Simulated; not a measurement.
# Sr2FCdO6, a composed functional: a self-consistent calculation at fixed positions

Program: an electronic-structure code (development build), plane waves with its own PAW datasets. The cell is a known structure type with other elements put in, at an estimated volume, with no exact symmetry. It was generated, and needn't be a real material.

## Input

Lengths are in Å, energies in eV and positions fractional. Keys for the starting density, mixing and convergence are left out.

```yaml
crystal:
  lattice:
    - [-0.06663459, 5.53565416, -0.01524132]
    - [5.50620231, -0.06700705, -0.02489587]
    - [2.735606, 2.74455088, -3.96934357]
  atoms:
    - { symbol: Sr, position: [0.241595, 0.746396, 0.505002] }
    - { symbol: Sr, position: [0.756416, 0.255349, 0.488254] }
    - { symbol: F, position: [0.997825, 0.993389, 0.001469] }
    - { symbol: Cd, position: [0.496264, 0.495319, 0.004485] }
    - { symbol: O, position: [0.244178, 0.230499, 0.51815] }
    - { symbol: O, position: [0.748556, 0.760332, 0.490718] }
    - { symbol: O, position: [0.203476, 0.262676, 0.025083] }
    - { symbol: O, position: [0.797021, 0.729412, 0.984384] }
    - { symbol: O, position: [0.271056, 0.784415, 0.994786] }
    - { symbol: O, position: [0.718059, 0.207565, 0.023292] }
kpoints:
  mp_grid: { grid: [4, 4, 5], shift: [0.0, 0.0, 0.5] }
magnetization:
  spin_polarized: false
scf:
  occupations: { method: gaussian, width: 0.2712 }
  lower_state_search: "off"
hamiltonian:
  pseudopotentials: { kind: paw }
  xc: { exchange: { pbe: 0.31, rpbe: 0.69 }, correlation: lyp }
basis:
  ecutwfc: 420
```

## Result

- Free energy: -19568.3125 eV per cell, -1956.8312 eV per atom (its zero depends on the PAW datasets)
- Energy extrapolated to zero smearing: -19568.1807 eV per cell
- Valence electrons: 83
- k-points at the start of the run: 42
- Spin: not polarised

Electrons near each atom are the smooth valence density's integral over a sphere (radii in Å: Sr 1.40, F 0.96, Cd 1.40, O 0.95). The spheres may overlap, only waves up to 11 Å⁻¹ are summed, and the values aren't ionic charges.

| Atom | Electrons |
|---|---|
| Sr 1 | 8.06 |
| Sr 2 | 8.05 |
| F 3 | 6.45 |
| Cd 4 | 19.64 |
| O 5 | 5.51 |
| O 6 | 5.51 |
| O 7 | 5.54 |
| O 8 | 5.52 |
| O 9 | 5.50 |
| O 10 | 5.51 |

Long-wave Fourier components of the smooth valence density, as its integral over the cell times exp(-iG·r), in electrons:

| h k l | d, Å | Re | Im |
|---|---|---|---|
| 1 0 1 | 4.544 | -8.43 | 0.06 |
| 0 1 1 | 4.535 | -11.5 | 0.12 |
| 1 0 0 | 4.521 | -8.11 | -0.36 |
| 0 1 0 | 4.498 | -8.12 | -0.17 |
| 1 -1 0 | 3.951 | 18.4 | -0.79 |
| 0 0 1 | 3.949 | 19.1 | -1.35 |
| 1 1 1 | 3.857 | 18.6 | 0.70 |
| 1 -1 -1 | 2.796 | 16.5 | -0.60 |
| 1 -1 1 | 2.790 | 17.5 | -0.10 |
| 1 1 2 | 2.773 | 17.3 | 0.39 |
| 2 0 1 | 2.767 | 18.6 | 0.91 |
| 0 2 1 | 2.752 | 18.4 | 0.96 |
| 1 1 0 | 2.746 | 16.8 | 0.77 |
| 0 1 2 | 2.383 | -8.77 | 0.47 |

This state isn't known to be the ground state.
